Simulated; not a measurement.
# PtCoO2, PBE +U: a self-consistent calculation at fixed positions

Program: an electronic-structure code (development build), plane waves with its own PAW datasets. The cell is a known structure type with other elements put in, then strained and with its atoms displaced. It was generated, and needn't be a real material.

## Input

Lengths are in Å, energies in eV and positions fractional. Keys for the starting density, mixing and convergence are left out.

```yaml
crystal:
  lattice:
    - [1.425122, 2.459801, -0.00313]
    - [-1.436412, 2.466319, -0.002307]
    - [0.002039, -1.648615, 5.999066]
  atoms:
    - { symbol: Pt, position: [0.882916, 0.976309, 0.983475], spin: 0.0 }
    - { symbol: Co, position: [0.516476, 0.605149, 0.528706], spin: 3.0 }
    - { symbol: O, position: [0.027484, 0.118174, 0.336305], spin: 0.0 }
    - { symbol: O, position: [0.944507, 0.942136, 0.68276], spin: 0.0 }
kpoints:
  mp_grid: { grid: [7, 7, 3], shift: [0.0, 0.0, 0.5] }
magnetization:
  spin_polarized: true
scf:
  occupations: { method: gaussian, width: 0.0295 }
hamiltonian:
  pseudopotentials: { kind: paw }
  xc: pbe
  hubbard:
    projectors: all-electron-ortho-atomic
    sites: [{ species: Co, l: d, u_eff: 2.81 }]
basis:
  ecutwfc: 420
```

## Result

- Free energy: -18779.1591 eV per cell, -4694.7898 eV per atom (its zero depends on the PAW datasets)
- Energy extrapolated to zero smearing: -18779.1586 eV per cell
- Valence electrons: 47
- k-points at the start of the run: 74
- Spin: collinear
- Total spin moment of the cell: about 0.2 μB

Electrons near each atom are the smooth valence density's integral over a sphere (radii in Å: Pt 1.40, Co 1.39, O 0.95). The spheres may overlap, only waves up to 11 Å⁻¹ are summed, and the values aren't ionic charges. The spin moments are the program's own, from other spheres that don't overlap.

| Atom | Electrons | Spin moment, μB |
|---|---|---|
| Pt 1 | 17.12 | 0.04 |
| Co 2 | 17.86 | 0.18 |
| O 3 | 5.67 | -0.04 |
| O 4 | 5.85 | -0.02 |

Eigenvalues of the Hubbard occupation matrices (spin up; spin down):

- Co 2 3d: 0.39 0.48 0.97 0.98 0.98; 0.31 0.35 0.97 0.98 0.98

Long-wave Fourier components of the smooth valence density, as its integral over the cell times exp(-iG·r), in electrons:

| h k l | d, Å | Re | Im |
|---|---|---|---|
| 0 0 1 | 5.997 | -4.84 | 4.65 |
| 0 0 2 | 2.999 | 17.3 | -1.52 |
| 0 1 0 | 2.456 | 6.01 | 6.92 |
| 1 0 0 | 2.446 | 2.48 | 7.54 |
| 1 1 -1 | 2.441 | -0.75 | 12.0 |
| 0 1 -1 | 2.390 | 18.5 | -4.76 |
| 1 0 -1 | 2.382 | 16.0 | 5.49 |
| 1 1 0 | 2.374 | 18.0 | -1.71 |
| 0 1 1 | 2.171 | 8.28 | -4.41 |
| 1 0 1 | 2.163 | 10.1 | 2.35 |
| 1 1 -2 | 2.162 | 8.59 | 0.43 |
| 0 1 -2 | 2.042 | -8.26 | 2.86 |
| 1 0 -2 | 2.038 | -8.18 | -0.09 |
| 1 1 1 | 2.030 | -7.91 | 14.3 |

This state isn't known to be the ground state.
